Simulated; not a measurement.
# As4Ag2Nd2, PBE: a self-consistent calculation at fixed positions

Program: an electronic-structure code (development build), plane waves with its own PAW datasets. The cell is strained, with displaced atoms. It was generated, and needn't be a real material.

## Input

Lengths are in Å, energies in eV and positions fractional. Keys for the starting density, mixing and convergence are left out.

```yaml
crystal:
  lattice:
    - [4.046746, 0.008266, 0.004907]
    - [0.008348, 4.013113, 0.047565]
    - [0.012843, 0.123282, 10.719871]
  atoms:
    - { symbol: As, position: [0.24969, 0.328178, 0.151469] }
    - { symbol: As, position: [0.730851, 0.657956, 0.834525] }
    - { symbol: Ag, position: [0.280915, 0.735104, 0.994637] }
    - { symbol: Ag, position: [0.716782, 0.244987, 0.006253] }
    - { symbol: Nd, position: [0.268444, 0.174749, 0.748915] }
    - { symbol: Nd, position: [0.739339, 0.766001, 0.273238] }
    - { symbol: As, position: [0.338758, 0.737907, 0.493829] }
    - { symbol: As, position: [0.733898, 0.253187, 0.524998] }
kpoints:
  mp_grid: { grid: [5, 5, 2], shift: [0.5, 0.0, 0.5] }
magnetization:
  spin_polarized: false
scf:
  occupations: { method: fermi_dirac }
  lower_state_search: "off"
hamiltonian:
  pseudopotentials: { kind: paw }
  xc: pbe
basis:
  ecutwfc: 420
```

## Result

- Free energy: -49268.9749 eV per cell, -6158.6219 eV per atom (its zero depends on the PAW datasets)
- Energy extrapolated to zero smearing: -49268.3543 eV per cell
- Valence electrons: 126
- k-points at the start of the run: 25
- Spin: not polarised

Electrons near each atom are the smooth valence density's integral over a sphere (radii in Å: As 1.40, Ag 1.40, Nd 1.40). The spheres may overlap, only waves up to 11 Å⁻¹ are summed, and the values aren't ionic charges.

| Atom | Electrons |
|---|---|
| As 1 | 14.36 |
| As 2 | 14.30 |
| Ag 3 | 18.39 |
| Ag 4 | 18.35 |
| Nd 5 | 11.56 |
| Nd 6 | 11.51 |
| As 7 | 14.00 |
| As 8 | 13.97 |

Long-wave Fourier components of the smooth valence density, as its integral over the cell times exp(-iG·r), in electrons:

| h k l | d, Å | Re | Im |
|---|---|---|---|
| 0 0 1 | 10.718 | 21.6 | 2.44 |
| 0 0 2 | 5.359 | 26.7 | -1.20 |
| 1 0 0 | 4.047 | -16.5 | 1.61 |
| 0 1 0 | 4.012 | -9.19 | 0.30 |
| 1 0 1 | 3.789 | -3.05 | -5.19 |
| 0 1 1 | 3.787 | -6.02 | -0.39 |
| 1 0 -1 | 3.783 | 4.64 | -2.08 |
| 0 1 -1 | 3.729 | -6.41 | -4.21 |
| 0 0 3 | 3.572 | -11.3 | -0.20 |
| 0 1 2 | 3.248 | -26.0 | -1.57 |
| 1 0 2 | 3.233 | -25.4 | -1.72 |
| 1 0 -2 | 3.226 | 5.51 | 0.97 |
| 0 1 -2 | 3.176 | 23.1 | -1.00 |
| 1 1 0 | 2.855 | 14.4 | -5.68 |

This state isn't known to be the ground state.
